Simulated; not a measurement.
# TmSnHTe, a composed functional: a self-consistent calculation at fixed positions

Program: an electronic-structure code (development build), plane waves with its own PAW datasets. The cell is a known structure type with other elements put in, then strained and with its atoms displaced. It was generated, and needn't be a real material.

## Input

Lengths are in Å, energies in eV and positions fractional. Keys for the starting density, mixing and convergence are left out.

```yaml
crystal:
  lattice:
    - [4.721857, 0.031034, -0.020224]
    - [-2.334052, 4.022042, 0.035898]
    - [-0.02342, 0.034479, 5.450247]
  atoms:
    - { symbol: Tm, position: [0.984654, 0.000738, 0.034359] }
    - { symbol: Sn, position: [0.343971, 0.653487, 0.476067] }
    - { symbol: H, position: [0.655976, 0.313116, 0.957608] }
    - { symbol: Te, position: [0.640152, 0.305849, 0.608589] }
kpoints:
  mp_grid: { grid: [5, 5, 4], shift: [0.0, 0.0, 0.0] }
magnetization:
  spin_polarized: false
scf:
  occupations: { method: cold, width: 0.0209 }
  lower_state_search: standard
hamiltonian:
  pseudopotentials: { kind: paw }
  xc: { exchange: r2scan, correlation: pbesol }
basis:
  ecutwfc: 500
```

## Result

- Free energy: -26000.1446 eV per cell, -6500.0361 eV per atom (its zero depends on the PAW datasets)
- Energy extrapolated to zero smearing: -26000.1457 eV per cell
- Valence electrons: 54
- k-points at the start of the run: 51
- Spin: not polarised

Electrons near each atom are the smooth valence density's integral over a sphere (radii in Å: Tm 1.40, Sn 1.40, H 0.66, Te 1.40). The spheres may overlap, only waves up to 11 Å⁻¹ are summed, and the values aren't ionic charges.

| Atom | Electrons |
|---|---|
| Tm 1 | 20.73 |
| Sn 2 | 12.31 |
| H 3 | 0.63 |
| Te 4 | 14.24 |

Long-wave Fourier components of the smooth valence density, as its integral over the cell times exp(-iG·r), in electrons:

| h k l | d, Å | Re | Im |
|---|---|---|---|
| 0 0 1 | 5.450 | -1.44 | 2.53 |
| 1 0 0 | 4.100 | 4.51 | 3.00 |
| 1 -1 0 | 4.052 | 7.97 | 0.56 |
| 0 1 0 | 4.037 | 8.00 | -3.46 |
| 1 0 -1 | 3.278 | 31.2 | 10.2 |
| 1 0 1 | 3.274 | 19.7 | -3.59 |
| 1 -1 -1 | 3.274 | 15.6 | 6.06 |
| 0 1 1 | 3.264 | 30.6 | -5.52 |
| 1 -1 1 | 3.230 | 29.7 | -6.53 |
| 0 1 -1 | 3.224 | 16.2 | 4.46 |
| 0 0 2 | 2.725 | 22.9 | -12.3 |
| 2 -1 0 | 2.361 | 27.5 | 2.48 |
| 1 1 0 | 2.352 | 27.4 | 3.90 |
| 1 -2 0 | 2.325 | 27.2 | -1.43 |

This state isn't known to be the ground state.
